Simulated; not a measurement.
# P2Ni2Y, PBE: a self-consistent calculation at fixed positions

Program: an electronic-structure code (development build), plane waves with its own PAW datasets. The cell matches entry 1538586 of the Crystallography Open Database, at 1.030 times its volume per atom.

## Input

Lengths are in Å, energies in eV and positions fractional. Keys for the starting density, mixing and convergence are left out.

```yaml
crystal:
  lattice:
    - [0.0, 3.897854, 0.0]
    - [3.897854, 0.0, 0.0]
    - [1.948927, 1.948927, -4.712979]
  atoms:
    - { symbol: P, position: [0.375, 0.375, 0.25] }
    - { symbol: P, position: [0.625, 0.625, 0.75] }
    - { symbol: Ni, position: [0.75, 0.25, 0.5] }
    - { symbol: Ni, position: [0.25, 0.75, 0.5] }
    - { symbol: "Y", position: [0.0, 0.0, 0.0] }
kpoints:
  mp_grid: { grid: [5, 5, 4], shift: [0.5, 0.5, 0.0] }
magnetization:
  spin_polarized: false
scf:
  occupations: { method: fermi_dirac, width: 0.0837 }
  lower_state_search: "off"
hamiltonian:
  pseudopotentials: { kind: paw }
  xc: pbe
basis:
  ecutwfc: 420
```

## Result

- Free energy: -17044.6429 eV per cell, -3408.9286 eV per atom (its zero depends on the PAW datasets)
- Energy extrapolated to zero smearing: -17044.6261 eV per cell
- Valence electrons: 57
- k-points at the start of the run: 33
- Spin: not polarised

Electrons near each atom are the smooth valence density's integral over a sphere (radii in Å: P 1.39, Ni 1.38, Y 1.40). The spheres may overlap, only waves up to 11 Å⁻¹ are summed, and the values aren't ionic charges.

| Atom | Electrons |
|---|---|
| P 1 | 4.98 |
| P 2 | 4.98 |
| Ni 3 | 18.17 |
| Ni 4 | 18.17 |
| Y 5 | 8.95 |

Long-wave Fourier components of the smooth valence density, as its integral over the cell times exp(-iG·r), in electrons:

| h k l | d, Å | Re | Im |
|---|---|---|---|
| 0 0 1 | 4.713 | -24.1 | 0.00 |
| 0 1 0 | 3.602 | 2.88 | 0.00 |
| 0 1 1 | 3.602 | 2.88 | 0.00 |
| 1 0 0 | 3.602 | 2.88 | 0.00 |
| 1 0 1 | 3.602 | 2.88 | 0.00 |
| 1 1 1 | 2.756 | -18.6 | 0.00 |
| 1 -1 0 | 2.756 | -18.6 | 0.00 |
| 0 1 2 | 2.446 | 5.40 | 0.00 |
| 0 1 -1 | 2.446 | 5.40 | 0.00 |
| 1 0 2 | 2.446 | 5.40 | 0.00 |
| 1 0 -1 | 2.446 | 5.40 | 0.00 |
| 1 1 0 | 2.379 | 27.7 | 0.00 |
| 1 1 2 | 2.379 | 27.7 | 0.00 |
| 1 -1 1 | 2.379 | 27.7 | 0.00 |

This state isn't known to be the ground state.
